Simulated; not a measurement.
# S2Au3Cs, a composed functional: a self-consistent calculation at fixed positions

Program: an electronic-structure code (development build), plane waves with its own PAW datasets. The cell is a known structure type with other elements put in, at an estimated volume, with no exact symmetry. It was generated, and needn't be a real material.

## Input

Lengths are in Å, energies in eV and positions fractional. Keys for the starting density, mixing and convergence are left out.

```yaml
crystal:
  lattice:
    - [6.36516569, 0.12926838, -0.09264609]
    - [-3.070633, 5.3847257, 0.06307431]
    - [-0.07600799, 0.01586883, 5.23404676]
  atoms:
    - { symbol: S, position: [0.664552, 0.327268, 0.298532] }
    - { symbol: S, position: [0.318168, 0.642025, 0.712282] }
    - { symbol: Au, position: [0.493705, 0.99871, 0.0047] }
    - { symbol: Au, position: [0.995488, 0.49657, 0.011235] }
    - { symbol: Au, position: [0.528194, 0.495916, 0.006867] }
    - { symbol: Cs, position: [0.005352, 0.989432, 0.488169] }
kpoints:
  mp_grid: { grid: [3, 4, 4], shift: [0.0, 0.0, 0.5] }
magnetization:
  spin_polarized: false
scf:
  occupations: { method: fermi_dirac }
  lower_state_search: "off"
hamiltonian:
  pseudopotentials: { kind: paw }
  xc: { exchange: { slater: 0.33, rpbe: 0.67 }, correlation: pbe }
basis:
  ecutwfc: 420
```

## Result

- Free energy: -46483.0620 eV per cell, -7747.1770 eV per atom (its zero depends on the PAW datasets)
- Energy extrapolated to zero smearing: -46483.0620 eV per cell
- Valence electrons: 78
- k-points at the start of the run: 24
- Spin: not polarised

Electrons near each atom are the smooth valence density's integral over a sphere (radii in Å: S 1.32, Au 1.40, Cs 1.40). The spheres may overlap, only waves up to 11 Å⁻¹ are summed, and the values aren't ionic charges.

| Atom | Electrons |
|---|---|
| S 1 | 5.53 |
| S 2 | 5.31 |
| Au 3 | 17.82 |
| Au 4 | 17.83 |
| Au 5 | 17.96 |
| Cs 6 | 6.68 |

Long-wave Fourier components of the smooth valence density, as the integral over the cell of the density times exp(-iG·r), in electrons:

| h k l | d, Å | Re | Im |
|---|---|---|---|
| 1 0 0 | 5.592 | -14.3 | 2.23 |
| 0 1 0 | 5.446 | -15.3 | -0.70 |
| 1 -1 0 | 5.396 | -15.0 | -4.29 |
| 0 0 1 | 5.232 | 39.6 | -2.65 |
| 1 0 -1 | 3.864 | -23.6 | 2.32 |
| 1 -1 -1 | 3.811 | -11.5 | -3.44 |
| 0 1 1 | 3.786 | -22.7 | -0.29 |
| 1 0 1 | 3.779 | -11.0 | 2.29 |
| 0 1 -1 | 3.760 | -11.4 | -0.80 |
| 1 -1 1 | 3.704 | -23.1 | -2.04 |
| 1 1 0 | 3.210 | -3.53 | -2.11 |
| 2 -1 0 | 3.180 | -2.54 | 4.64 |
| 1 -2 0 | 3.099 | -3.30 | 1.00 |
| 2 0 0 | 2.796 | 32.1 | -2.75 |

This state isn't known to be the ground state.
